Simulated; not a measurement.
# LaLiO2, PBE: a self-consistent calculation at fixed positions

Program: an electronic-structure code (development build), plane waves with its own PAW datasets. The cell is a known structure type with other elements put in, then strained and with its atoms displaced. It was generated, and needn't be a real material.

## Input

Lengths are in Å, energies in eV and positions fractional. Keys for the starting density, mixing and convergence are left out.

```yaml
crystal:
  lattice:
    - [3.385619, 0.016997, -0.018908]
    - [-1.678089, 3.0395, -0.012132]
    - [-1.717746, 0.968159, 5.55054]
  atoms:
    - { symbol: La, position: [0.067226, 0.075086, 0.057916] }
    - { symbol: Li, position: [0.526766, 0.462142, 0.462171] }
    - { symbol: O, position: [0.241636, 0.809135, 0.773059] }
    - { symbol: O, position: [0.847093, 0.324002, 0.265417] }
kpoints:
  mp_grid: { grid: [6, 6, 3], shift: [0.5, 0.5, 0.0] }
magnetization:
  spin_polarized: false
scf:
  occupations: { method: gaussian, width: 0.2097 }
  lower_state_search: "off"
hamiltonian:
  pseudopotentials: { kind: paw }
  xc: pbe
basis:
  ecutwfc: 420
```

## Result

- Free energy: -7593.9108 eV per cell, -1898.4777 eV per atom (its zero depends on the PAW datasets)
- Energy extrapolated to zero smearing: -7593.9108 eV per cell
- Valence electrons: 26
- k-points at the start of the run: 54
- Spin: not polarised

Electrons near each atom are the smooth valence density's integral over a sphere (radii in Å: La 1.40, Li 1.40, O 0.95). The spheres may overlap, only waves up to 11 Å⁻¹ are summed, and the values aren't ionic charges.

| Atom | Electrons |
|---|---|
| La 1 | 8.51 |
| Li 2 | 2.79 |
| O 3 | 5.56 |
| O 4 | 5.76 |

Long-wave Fourier components of the smooth valence density, as its integral over the cell times exp(-iG·r), in electrons:

| h k l | d, Å | Re | Im |
|---|---|---|---|
| 0 0 1 | 5.548 | 5.25 | -3.25 |
| 0 1 0 | 3.005 | 1.47 | -2.15 |
| 1 0 0 | 2.917 | 4.61 | -2.11 |
| 1 -1 -1 | 2.904 | -0.52 | 1.92 |
| 0 1 1 | 2.849 | -3.49 | 2.60 |
| 1 0 -1 | 2.813 | -2.80 | 0.38 |
| 1 -1 0 | 2.776 | -3.03 | -1.69 |
| 0 0 2 | 2.774 | -4.15 | 0.45 |
| 0 1 -1 | 2.475 | 12.0 | -2.54 |
| 1 -1 -2 | 2.408 | 9.52 | 3.25 |
| 1 0 1 | 2.400 | 10.1 | -4.62 |
| 1 0 -2 | 2.235 | -1.86 | 1.65 |
| 0 1 2 | 2.232 | -0.45 | -2.95 |
| 1 -1 1 | 2.204 | 2.07 | -0.31 |

This state isn't known to be the ground state.
